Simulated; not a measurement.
# Eu2Se2, PBE +U: a self-consistent calculation at fixed positions

Program: an electronic-structure code (development build), plane waves with its own PAW datasets. The cell is a known structure type with other elements put in, at an estimated volume. It was generated, and needn't be a real material.

## Input

Lengths are in Å, energies in eV and positions fractional. Keys for the starting density, mixing and convergence are left out.

```yaml
crystal:
  lattice:
    - [3.0536639, 3.0536639, 0.0]
    - [-3.0536639, 3.0536639, 0.0]
    - [0.0, 0.0, 6.1073278]
  atoms:
    - { symbol: Eu, position: [0.0, 0.0, 0.0], spin: 7.0 }
    - { symbol: Eu, position: [0.5, 0.5, 0.5], spin: 7.0 }
    - { symbol: Se, position: [0.0, 0.0, 0.5] }
    - { symbol: Se, position: [0.5, 0.5, 0.0] }
kpoints:
  mp_grid: { grid: [4, 4, 3], shift: [0.0, 0.0, 0.5] }
magnetization:
  spin_polarized: true
scf:
  occupations: { method: gaussian, width: 0.0452 }
hamiltonian:
  pseudopotentials: { kind: paw }
  xc: pbe
  hubbard:
    projectors: all-electron-ortho-atomic
    sites: [{ species: Eu, l: f, u_eff: 4.29 }]
basis:
  ecutwfc: 420
```

## Result

- Free energy: -28478.8099 eV per cell, -7119.7025 eV per atom (its zero depends on the PAW datasets)
- Energy extrapolated to zero smearing: -28478.8099 eV per cell
- Valence electrons: 66
- k-points at the start of the run: 12
- Spin: collinear
- Total spin moment of the cell: about 14.0 μB

Electrons near each atom are the smooth valence density's integral over a sphere (radii in Å: Eu 1.40, Se 1.40). The spheres may overlap, only waves up to 11 Å⁻¹ are summed, and the values aren't ionic charges. The spin moments are the program's own, from other spheres that don't overlap.

| Atom | Electrons | Spin moment, μB |
|---|---|---|
| Eu 1 | 14.85 | 6.88 |
| Eu 2 | 14.85 | 6.88 |
| Se 3 | 15.11 | -0.06 |
| Se 4 | 15.11 | -0.06 |

Long-wave Fourier components of the smooth valence density, as its integral over the cell times exp(-iG·r), in electrons:

| h k l | d, Å | Re | Im |
|---|---|---|---|
| 0 1 1 | 3.526 | -1.93 | 0.00 |
| 0 1 -1 | 3.526 | -1.93 | 0.00 |
| 1 0 1 | 3.526 | -1.93 | 0.00 |
| 1 0 -1 | 3.526 | -1.93 | 0.00 |
| 0 0 2 | 3.054 | 42.1 | 0.00 |
| 1 1 0 | 3.054 | 42.1 | 0.00 |
| 1 -1 0 | 3.054 | 42.1 | 0.00 |
| 0 2 0 | 2.159 | 30.3 | 0.00 |
| 1 1 2 | 2.159 | 30.3 | 0.00 |
| 1 1 -2 | 2.159 | 30.3 | 0.00 |
| 1 -1 2 | 2.159 | 30.3 | 0.00 |
| 1 -1 -2 | 2.159 | 30.3 | 0.00 |
| 2 0 0 | 2.159 | 30.3 | 0.00 |
| 1 2 1 | 1.841 | -3.58 | 0.00 |

This state isn't known to be the ground state.
